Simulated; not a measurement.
# Bi2K2Se4In, PBE: a self-consistent calculation at fixed positions

Program: an electronic-structure code (development build), plane waves with its own PAW datasets. The cell is a crystal's, with a point defect. It was generated, and needn't be a real material.

## Input

Lengths are in Å, energies in eV and positions fractional. Keys for the starting density, mixing and convergence are left out.

```yaml
crystal:
  lattice:
    - [6.379658, 3.88673, -0.281947]
    - [-2.151322, 3.929632, -0.051732]
    - [1.919349, 1.068416, 7.939315]
  atoms:
    - { symbol: Bi, position: [0.994555, 0.494828, 0.502378] }
    - { symbol: Bi, position: [0.504539, 0.00354, 0.497023] }
    - { symbol: K, position: [0.007795, 0.004909, 0.996587] }
    - { symbol: K, position: [0.504465, 0.50102, 0.00195] }
    - { symbol: Se, position: [0.263744, 0.491065, 0.716528] }
    - { symbol: Se, position: [0.760426, 0.011836, 0.718072] }
    - { symbol: Se, position: [0.245716, 0.015852, 0.280111] }
    - { symbol: Se, position: [0.751885, 0.496225, 0.278763] }
    - { symbol: In, position: [0.651154, 0.560803, 0.565195] }
kpoints:
  mp_grid: { grid: [3, 4, 3], shift: [0.0, 0.5, 0.0] }
magnetization:
  spin_polarized: false
scf:
  occupations: { method: fermi_dirac }
  lower_state_search: "off"
hamiltonian:
  pseudopotentials: { kind: paw }
  xc: pbe
total_charge: 1
basis:
  ecutwfc: 420
```

## Result

- Free energy: -55350.2693 eV per cell, -6150.0299 eV per atom (its zero depends on the PAW datasets)
- Energy extrapolated to zero smearing: -55350.2133 eV per cell
- Valence electrons: 124
- k-points at the start of the run: 18
- Spin: not polarised

Electrons near each atom are the smooth valence density's integral over a sphere (radii in Å: Bi 1.40, K 1.40, Se 1.40, In 1.40). The spheres may overlap, only waves up to 11 Å⁻¹ are summed, and the values aren't ionic charges.

| Atom | Electrons |
|---|---|
| Bi 1 | 12.73 |
| Bi 2 | 12.90 |
| K 3 | 7.81 |
| K 4 | 7.82 |
| Se 5 | 14.87 |
| Se 6 | 14.98 |
| Se 7 | 14.83 |
| Se 8 | 15.12 |
| In 9 | 12.15 |

Long-wave Fourier components of the smooth valence density, as its integral over the cell times exp(-iG·r), in electrons:

| h k l | d, Å | Re | Im |
|---|---|---|---|
| 0 0 1 | 8.015 | -33.3 | 4.56 |
| 1 0 0 | 7.266 | -6.47 | 9.96 |
| 1 0 1 | 6.133 | 2.25 | -11.7 |
| 1 0 -1 | 4.855 | 8.76 | -5.69 |
| 0 1 0 | 4.474 | -9.19 | -0.46 |
| 0 0 2 | 4.008 | -8.35 | -7.52 |
| 0 1 -1 | 3.942 | 9.12 | 1.30 |
| 1 0 2 | 3.911 | 1.56 | 9.33 |
| 1 1 0 | 3.898 | -3.92 | -9.77 |
| 0 1 1 | 3.873 | 6.52 | -5.52 |
| 1 -1 0 | 3.728 | 3.13 | -4.99 |
| 1 1 1 | 3.661 | -15.9 | 10.5 |
| 2 0 1 | 3.640 | 4.32 | 5.17 |
| 2 0 0 | 3.633 | -20.8 | -5.76 |

This state isn't known to be the ground state.
